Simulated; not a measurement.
# CrF6Mg, r2SCAN: a self-consistent calculation at fixed positions

Program: an electronic-structure code (development build), plane waves with its own PAW datasets. The cell is strained, with displaced atoms. It was generated, and needn't be a real material.

## Input

Lengths are in Å, energies in eV and positions fractional. Keys for the starting density, mixing and convergence are left out.

```yaml
crystal:
  lattice:
    - [4.885825, -0.004677, 0.013356]
    - [-2.446963, 4.239421, -0.018832]
    - [0.014194, -2.836796, 4.273731]
  atoms:
    - { symbol: Cr, position: [0.025963, 0.011738, 0.013965] }
    - { symbol: F, position: [0.253551, 0.899951, 0.760454] }
    - { symbol: F, position: [0.866777, 0.10489, 0.762543] }
    - { symbol: F, position: [0.655723, 0.519837, 0.759521] }
    - { symbol: F, position: [0.760311, 0.100099, 0.252281] }
    - { symbol: F, position: [0.157606, 0.910027, 0.257618] }
    - { symbol: F, position: [0.346885, 0.498675, 0.246624] }
    - { symbol: Mg, position: [0.511701, 0.009468, 0.508517] }
kpoints:
  mp_grid: { grid: [5, 5, 4], shift: [0.5, 0.5, 0.5] }
magnetization:
  spin_polarized: true
scf:
  occupations: { method: fermi_dirac }
hamiltonian:
  pseudopotentials: { kind: paw }
  xc: r2scan
basis:
  ecutwfc: 500
```

## Result

- Free energy: -10175.0751 eV per cell, -1271.8844 eV per atom (its zero depends on the PAW datasets)
- Energy extrapolated to zero smearing: -10175.0643 eV per cell
- Valence electrons: 66
- k-points at the start of the run: 50
- Spin: collinear
- Total spin moment of the cell: about 2.0 μB

Electrons near each atom are the smooth valence density's integral over a sphere (radii in Å: Cr 1.40, F 0.96, Mg 1.40). The spheres may overlap, only waves up to 11 Å⁻¹ are summed, and the values aren't ionic charges. The spin moments are the program's own, from other spheres that don't overlap.

| Atom | Electrons | Spin moment, μB |
|---|---|---|
| Cr 1 | 15.50 | 1.57 |
| F 2 | 6.81 | 0.02 |
| F 3 | 6.79 | 0.01 |
| F 4 | 6.79 | 0.00 |
| F 5 | 6.80 | 0.01 |
| F 6 | 6.82 | 0.02 |
| F 7 | 6.82 | 0.02 |
| Mg 8 | 10.97 | 0.00 |

Long-wave Fourier components of the smooth valence density, as its integral over the cell times exp(-iG·r), in electrons:

| h k l | d, Å | Re | Im |
|---|---|---|---|
| 0 0 1 | 4.266 | 3.80 | -0.53 |
| 0 1 -1 | 4.029 | 3.55 | 0.40 |
| 1 0 0 | 4.018 | 3.35 | -1.59 |
| 1 -1 0 | 4.013 | 3.75 | -0.13 |
| 1 -1 1 | 3.545 | 24.6 | -1.63 |
| 1 0 -1 | 3.525 | 24.5 | -0.88 |
| 0 1 0 | 3.523 | 24.8 | -0.97 |
| 0 1 -2 | 2.560 | 8.64 | -0.33 |
| 1 0 1 | 2.554 | 8.21 | -2.39 |
| 1 -1 -1 | 2.544 | 8.80 | 0.07 |
| 1 -2 1 | 2.447 | 1.60 | -1.38 |
| 1 1 -1 | 2.443 | 1.60 | -1.47 |
| 2 -1 0 | 2.443 | 1.59 | -0.93 |
| 1 -1 2 | 2.198 | 0.70 | -1.78 |

This state isn't known to be the ground state.
